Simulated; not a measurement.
# O8V4, r2SCAN: a self-consistent calculation at fixed positions

Program: an electronic-structure code (development build), plane waves with its own PAW datasets. The cell is strained, with displaced atoms. It was generated, and needn't be a real material.

## Input

Lengths are in Å, energies in eV and positions fractional. Keys for the starting density, mixing and convergence are left out.

```yaml
crystal:
  lattice:
    - [4.55848917, 2.90880381, -0.01430206]
    - [4.61678553, -3.00068404, 0.02571531]
    - [0.01827647, 0.03122904, -4.52180532]
  atoms:
    - { symbol: O, position: [0.11402858, 0.11934516, 0.22573571] }
    - { symbol: O, position: [0.87905778, 0.89121977, 0.78540526] }
    - { symbol: V, position: [0.27500124, 0.73819272, 0.9906063] }
    - { symbol: V, position: [0.73398441, 0.25407913, 0.99508235] }
    - { symbol: V, position: [0.23406525, 0.24052801, 0.49974405] }
    - { symbol: V, position: [0.74343699, 0.7734987, 0.50523272] }
    - { symbol: O, position: [0.36212433, 0.90656784, 0.68669667] }
    - { symbol: O, position: [0.09273883, 0.63012284, 0.31215701] }
    - { symbol: O, position: [0.62197087, 0.1064658, 0.29880116] }
    - { symbol: O, position: [0.90279332, 0.36806287, 0.69381656] }
    - { symbol: O, position: [0.60579607, 0.60106511, 0.17956478] }
    - { symbol: O, position: [0.3920073, 0.39315738, 0.78445698] }
kpoints:
  mp_grid: { grid: [4, 4, 4], shift: [0.0, 0.0, 0.0] }
magnetization:
  spin_polarized: false
scf:
  occupations: { method: fermi_dirac }
  lower_state_search: "off"
hamiltonian:
  pseudopotentials: { kind: paw }
  xc: r2scan
basis:
  ecutwfc: 500
```

## Result

- Free energy: -16225.5122 eV per cell, -1352.1260 eV per atom (its zero depends on the PAW datasets)
- Energy extrapolated to zero smearing: -16225.3661 eV per cell
- Valence electrons: 100
- k-points at the start of the run: 36
- Spin: not polarised

Electrons near each atom are the smooth valence density's integral over a sphere (radii in Å: O 0.95, V 1.40). The spheres may overlap, only waves up to 11 Å⁻¹ are summed, and the values aren't ionic charges.

| Atom | Electrons |
|---|---|
| O 1 | 5.80 |
| O 2 | 5.77 |
| V 3 | 13.06 |
| V 4 | 13.21 |
| V 5 | 13.85 |
| V 6 | 13.27 |
| O 7 | 5.80 |
| O 8 | 5.70 |
| O 9 | 5.76 |
| O 10 | 5.76 |
| O 11 | 5.77 |
| O 12 | 5.75 |

Long-wave Fourier components of the smooth valence density, as the integral over the cell of the density times exp(-iG·r), in electrons:

| h k l | d, Å | Re | Im |
|---|---|---|---|
| 0 1 0 | 5.013 | 2.04 | -0.96 |
| 1 0 0 | 4.923 | -0.98 | -0.01 |
| 1 1 0 | 4.587 | 1.02 | -0.57 |
| 0 0 1 | 4.521 | -2.16 | 1.45 |
| 0 1 -1 | 3.374 | -4.24 | 0.48 |
| 1 0 1 | 3.352 | -3.83 | 1.24 |
| 0 1 1 | 3.341 | -4.13 | 0.63 |
| 1 0 -1 | 3.309 | -5.27 | 1.50 |
| 1 1 1 | 3.225 | 35.3 | 0.72 |
| 1 1 -1 | 3.215 | 35.9 | -0.74 |
| 1 -1 0 | 2.954 | 0.51 | 2.22 |
| 1 2 0 | 2.738 | -5.89 | 0.17 |
| 2 1 0 | 2.694 | -8.80 | -0.27 |
| 0 2 0 | 2.506 | -23.0 | 0.35 |

This state isn't known to be the ground state.
